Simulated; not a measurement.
# Zn2B8Os6, RPBE: a self-consistent calculation at fixed positions

Program: an electronic-structure code (development build), plane waves with its own PAW datasets. The cell is a known structure type with other elements put in, at an estimated volume. It was generated, and needn't be a real material.

## Input

Lengths are in Å, energies in eV and positions fractional. Keys for the starting density, mixing and convergence are left out.

```yaml
crystal:
  lattice:
    - [2.909824, 0.0, 0.0]
    - [1.4549125, -5.92344331, 0.0]
    - [0.0, 0.0, -9.74803195]
  atoms:
    - { symbol: Zn, position: [0.5, 0.0, 0.0] }
    - { symbol: Zn, position: [0.5, 0.0, 0.5] }
    - { symbol: B, position: [0.156, 0.688, 0.891] }
    - { symbol: B, position: [0.844, 0.312, 0.391] }
    - { symbol: B, position: [0.844, 0.312, 0.109] }
    - { symbol: B, position: [0.156, 0.688, 0.609] }
    - { symbol: B, position: [0.377, 0.246, 0.75] }
    - { symbol: B, position: [0.623, 0.754, 0.25] }
    - { symbol: Os, position: [0.0149, 0.9702, 0.75] }
    - { symbol: Os, position: [0.9851, 0.0298, 0.25] }
    - { symbol: B, position: [0.655, 0.69, 0.75] }
    - { symbol: B, position: [0.345, 0.31, 0.25] }
    - { symbol: Os, position: [0.2002, 0.5996, 0.3927] }
    - { symbol: Os, position: [0.7998, 0.4004, 0.8927] }
    - { symbol: Os, position: [0.7998, 0.4004, 0.6073] }
    - { symbol: Os, position: [0.2002, 0.5996, 0.1073] }
kpoints:
  mp_grid: { grid: [6, 3, 2], shift: [0.5, 0.0, 0.5] }
magnetization:
  spin_polarized: false
scf:
  occupations: { method: fermi_dirac }
  lower_state_search: "off"
hamiltonian:
  pseudopotentials: { kind: paw }
  xc: rpbe
basis:
  ecutwfc: 420
```

## Result

- Free energy: -76292.2082 eV per cell, -4768.2630 eV per atom (its zero depends on the PAW datasets)
- Energy extrapolated to zero smearing: -76292.1034 eV per cell
- Valence electrons: 144
- k-points at the start of the run: 9
- Spin: not polarised

Electrons near each atom are the smooth valence density's integral over a sphere (radii in Å: Zn 1.40, B 1.15, Os 1.40). The spheres may overlap, only waves up to 11 Å⁻¹ are summed, and the values aren't ionic charges.

| Atom | Electrons |
|---|---|
| Zn 1 | 11.25 |
| Zn 2 | 11.25 |
| B 3 | 3.17 |
| B 4 | 3.17 |
| B 5 | 3.17 |
| B 6 | 3.17 |
| B 7 | 3.34 |
| B 8 | 3.34 |
| Os 9 | 15.37 |
| Os 10 | 15.37 |
| B 11 | 3.27 |
| B 12 | 3.27 |
| Os 13 | 15.32 |
| Os 14 | 15.32 |
| Os 15 | 15.32 |
| Os 16 | 15.32 |

Long-wave Fourier components of the smooth valence density, as its integral over the cell times exp(-iG·r), in electrons:

| h k l | d, Å | Re | Im |
|---|---|---|---|
| 0 1 0 | 5.923 | -1.31 | 0.00 |
| 0 1 1 | 5.062 | 9.06 | 0.00 |
| 0 1 -1 | 5.062 | -9.06 | 0.00 |
| 0 0 2 | 4.874 | -0.85 | 0.00 |
| 0 1 2 | 3.764 | -10.0 | 0.00 |
| 0 1 -2 | 3.764 | -10.0 | 0.00 |
| 0 2 0 | 2.962 | 36.3 | 0.00 |
| 0 1 3 | 2.849 | 16.9 | 0.00 |
| 0 1 -3 | 2.849 | -16.9 | 0.00 |
| 0 2 1 | 2.834 | -22.6 | 0.00 |
| 0 2 -1 | 2.834 | 22.6 | 0.00 |
| 1 0 0 | 2.826 | 10.8 | 0.00 |
| 1 1 0 | 2.826 | 10.8 | 0.00 |
| 1 0 1 | 2.714 | -15.6 | 0.00 |

This state isn't known to be the ground state.
